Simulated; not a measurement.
# S2Au2, r2SCAN: a self-consistent calculation at fixed positions

Program: an electronic-structure code (development build), plane waves with its own PAW datasets. The cell is a known structure type with other elements put in, at an estimated volume, with no exact symmetry. It was generated, and needn't be a real material.

## Input

Lengths are in Å, energies in eV and positions fractional. Keys for the starting density, mixing and convergence are left out.

```yaml
crystal:
  lattice:
    - [0.00055868, 3.56975419, 0.00265201]
    - [4.03434782, -1.78424073, 0.00428325]
    - [1.66196945, -0.00409403, -5.78599164]
  atoms:
    - { symbol: S, position: [0.215451, 0.365643, 0.23255] }
    - { symbol: S, position: [0.801815, 0.684667, 0.740869] }
    - { symbol: Au, position: [0.472853, 0.99636, 0.485127] }
    - { symbol: Au, position: [0.955499, 0.985926, 0.025556] }
kpoints:
  mp_grid: { grid: [6, 5, 3], shift: [0.5, 0.0, 0.0] }
magnetization:
  spin_polarized: false
scf:
  occupations: { method: fermi_dirac, width: 0.0706 }
  lower_state_search: "off"
hamiltonian:
  pseudopotentials: { kind: paw }
  xc: r2scan
basis:
  ecutwfc: 500
```

## Result

- Free energy: -28138.4833 eV per cell, -7034.6208 eV per atom (its zero depends on the PAW datasets)
- Energy extrapolated to zero smearing: -28138.4789 eV per cell
- Valence electrons: 50
- k-points at the start of the run: 45
- Spin: not polarised

Electrons near each atom are the smooth valence density's integral over a sphere (radii in Å: S 1.32, Au 1.40). The spheres may overlap, only waves up to 11 Å⁻¹ are summed, and the values aren't ionic charges.

| Atom | Electrons |
|---|---|
| S 1 | 5.40 |
| S 2 | 5.32 |
| Au 3 | 17.84 |
| Au 4 | 17.95 |

Long-wave Fourier components of the smooth valence density, as its integral over the cell times exp(-iG·r), in electrons:

| h k l | d, Å | Re | Im |
|---|---|---|---|
| 0 0 1 | 5.788 | 0.14 | -4.13 |
| 0 1 0 | 3.879 | 24.1 | 2.11 |
| 0 1 1 | 3.731 | -5.68 | -2.15 |
| 1 0 0 | 3.244 | 1.28 | 1.23 |
| 1 -1 0 | 3.242 | 3.74 | 0.92 |
| 1 -1 -1 | 2.980 | 18.8 | 4.56 |
| 1 0 1 | 2.978 | 17.9 | 4.25 |
| 0 0 2 | 2.894 | 17.1 | -2.29 |
| 0 1 -1 | 2.878 | 3.52 | 2.61 |
| 0 1 2 | 2.703 | 22.7 | -0.26 |
| 1 0 -1 | 2.702 | 24.2 | 4.80 |
| 1 -1 1 | 2.698 | 24.0 | 3.43 |
| 1 -1 -2 | 2.296 | -3.01 | 4.78 |
| 1 0 2 | 2.293 | -0.29 | -3.52 |

This state isn't known to be the ground state.
